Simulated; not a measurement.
# SrO2, HSE06: a self-consistent calculation at fixed positions

Program: an electronic-structure code (development build), plane waves with its own PAW datasets. The system is an isolated atom, molecule or cluster in a periodic box.

## Input

Lengths are in Å, energies in eV and positions fractional. Keys for the starting density, mixing and convergence are left out.

```yaml
crystal:
  lattice:
    - [15.569572, 0.0, 0.0]
    - [0.0, 15.569572, 0.0]
    - [0.0, 0.0, 15.569572]
  atoms:
    - { symbol: Sr, position: [0.5, 0.5, 0.5] }
    - { symbol: O, position: [0.624887589, 0.5, 0.586638332] }
    - { symbol: O, position: [0.375112411, 0.5, 0.586638332] }
kpoints:
  mp_grid: { grid: [1, 1, 1], shift: [0, 0, 0] }
magnetization:
  spin_polarized: true
scf:
  occupations: { method: gaussian, width: 0.1665 }
hamiltonian:
  pseudopotentials: { kind: paw }
  xc: hse06
total_charge: 1
basis:
  ecutwfc: 420
```

## Result

- Free energy: -4668.8719 eV per cell, -1556.2906 eV per atom (its zero depends on the PAW datasets)
- Valence electrons: 21
- k-points at the start of the run: 1
- Spin: collinear
- Total spin moment of the cell: about 3.0 μB

Electrons near each atom are the smooth valence density's integral over a sphere (radii in Å: Sr 1.40, O 0.95). The spheres may overlap, only waves up to 11 Å⁻¹ are summed, and the values aren't ionic charges. The spin moments are the program's own, from other spheres that don't overlap.

| Atom | Electrons | Spin moment, μB |
|---|---|---|
| Sr 1 | 7.99 | -0.01 |
| O 2 | 5.21 | 1.39 |
| O 3 | 5.21 | 1.39 |

Long-wave Fourier components of the smooth valence density, as its integral over the cell times exp(-iG·r), in electrons:

| h k l | d, Å | Re | Im |
|---|---|---|---|
| 0 0 1 | 15.570 | -18.9 | 6.41 |
| 0 1 0 | 15.570 | -20.7 | 0.00 |
| 1 0 0 | 15.570 | -17.0 | 0.00 |
| 0 1 1 | 11.009 | 18.5 | -6.32 |
| 0 1 -1 | 11.009 | 18.5 | 6.32 |
| 1 0 1 | 11.009 | 15.5 | -4.48 |
| 1 0 -1 | 11.009 | 15.5 | 4.48 |
| 1 1 0 | 11.009 | 16.7 | 0.00 |
| 1 -1 0 | 11.009 | 16.7 | 0.00 |
| 1 1 1 | 8.989 | -15.2 | 4.42 |
| 1 1 -1 | 8.989 | -15.2 | -4.42 |
| 1 -1 1 | 8.989 | -15.2 | 4.42 |
| 1 -1 -1 | 8.989 | -15.2 | -4.42 |
| 0 0 2 | 7.785 | 13.3 | -10.5 |

This state isn't known to be the ground state.
